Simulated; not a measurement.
# Mn4K6Au2, PBE with spin-orbit coupling: a self-consistent calculation at fixed positions

Program: an electronic-structure code (development build), plane waves with its own PAW datasets. The cell is a known structure type with other elements put in, at an estimated volume. It was generated, and needn't be a real material.

## Input

Lengths are in Å, energies in eV and positions fractional. Keys for the starting density, mixing and convergence are left out.

```yaml
crystal:
  lattice:
    - [4.206602, 2.428682, 6.133406]
    - [-4.206602, 2.428682, 6.133406]
    - [0.0, -4.857365, 6.133406]
  atoms:
    - { symbol: Mn, position: [0.138, 0.138, 0.138] }
    - { symbol: Mn, position: [0.362, 0.362, 0.362] }
    - { symbol: Mn, position: [0.862, 0.862, 0.862] }
    - { symbol: Mn, position: [0.638, 0.638, 0.638] }
    - { symbol: K, position: [0.97, 0.53, 0.25] }
    - { symbol: K, position: [0.25, 0.97, 0.53] }
    - { symbol: K, position: [0.53, 0.25, 0.97] }
    - { symbol: K, position: [0.03, 0.47, 0.75] }
    - { symbol: K, position: [0.75, 0.03, 0.47] }
    - { symbol: K, position: [0.47, 0.75, 0.03] }
    - { symbol: Au, position: [0.0, 0.0, 0.0] }
    - { symbol: Au, position: [0.5, 0.5, 0.5] }
kpoints:
  mp_grid: { grid: [3, 3, 3], shift: [0.0, 0.0, 0.0] }
magnetization:
  noncollinear: true
  spin_orbit: true
scf:
  occupations: { method: fermi_dirac }
hamiltonian:
  pseudopotentials: { kind: paw_fr }
  xc: pbe
basis:
  ecutwfc: 420
```

## Result

- Free energy: -51176.7173 eV per cell, -4264.7264 eV per atom (its zero depends on the PAW datasets)
- Energy extrapolated to zero smearing: -51175.8662 eV per cell
- Valence electrons: 152
- k-points at the start of the run: 6
- Spin: spinor wavefunctions, with every site's spin moment under 0.01 μB

Electrons near each atom are the smooth valence density's integral over a sphere (radii in Å: Mn 1.40, K 1.40, Au 1.40). The spheres may overlap, only waves up to 11 Å⁻¹ are summed, and the values aren't ionic charges.

| Atom | Electrons |
|---|---|
| Mn 1 | 14.10 |
| Mn 2 | 14.10 |
| Mn 3 | 14.10 |
| Mn 4 | 14.10 |
| K 5 | 7.90 |
| K 6 | 7.90 |
| K 7 | 7.90 |
| K 8 | 7.90 |
| K 9 | 7.90 |
| K 10 | 7.90 |
| Au 11 | 17.83 |
| Au 12 | 17.83 |

Long-wave Fourier components of the smooth valence density, as its integral over the cell times exp(-iG·r), in electrons:

| h k l | d, Å | Re | Im |
|---|---|---|---|
| 1 0 1 | 5.712 | 15.3 | 0.00 |
| 1 1 0 | 5.712 | 15.3 | 0.00 |
| 0 1 1 | 5.712 | 15.3 | 0.00 |
| 0 1 -1 | 4.207 | 61.8 | 0.00 |
| 1 0 -1 | 4.207 | 61.8 | 0.00 |
| 1 -1 0 | 4.207 | 61.8 | 0.00 |
| 1 1 2 | 3.890 | -9.16 | 0.00 |
| 1 2 1 | 3.890 | -9.16 | 0.00 |
| 2 1 1 | 3.890 | -9.16 | 0.00 |
| 1 0 2 | 3.469 | -26.4 | 0.00 |
| 1 2 0 | 3.469 | 26.4 | 0.00 |
| 2 1 0 | 3.469 | -26.4 | 0.00 |
| 0 1 2 | 3.469 | 26.4 | 0.00 |
| 0 2 1 | 3.469 | -26.4 | 0.00 |

This state isn't known to be the ground state.
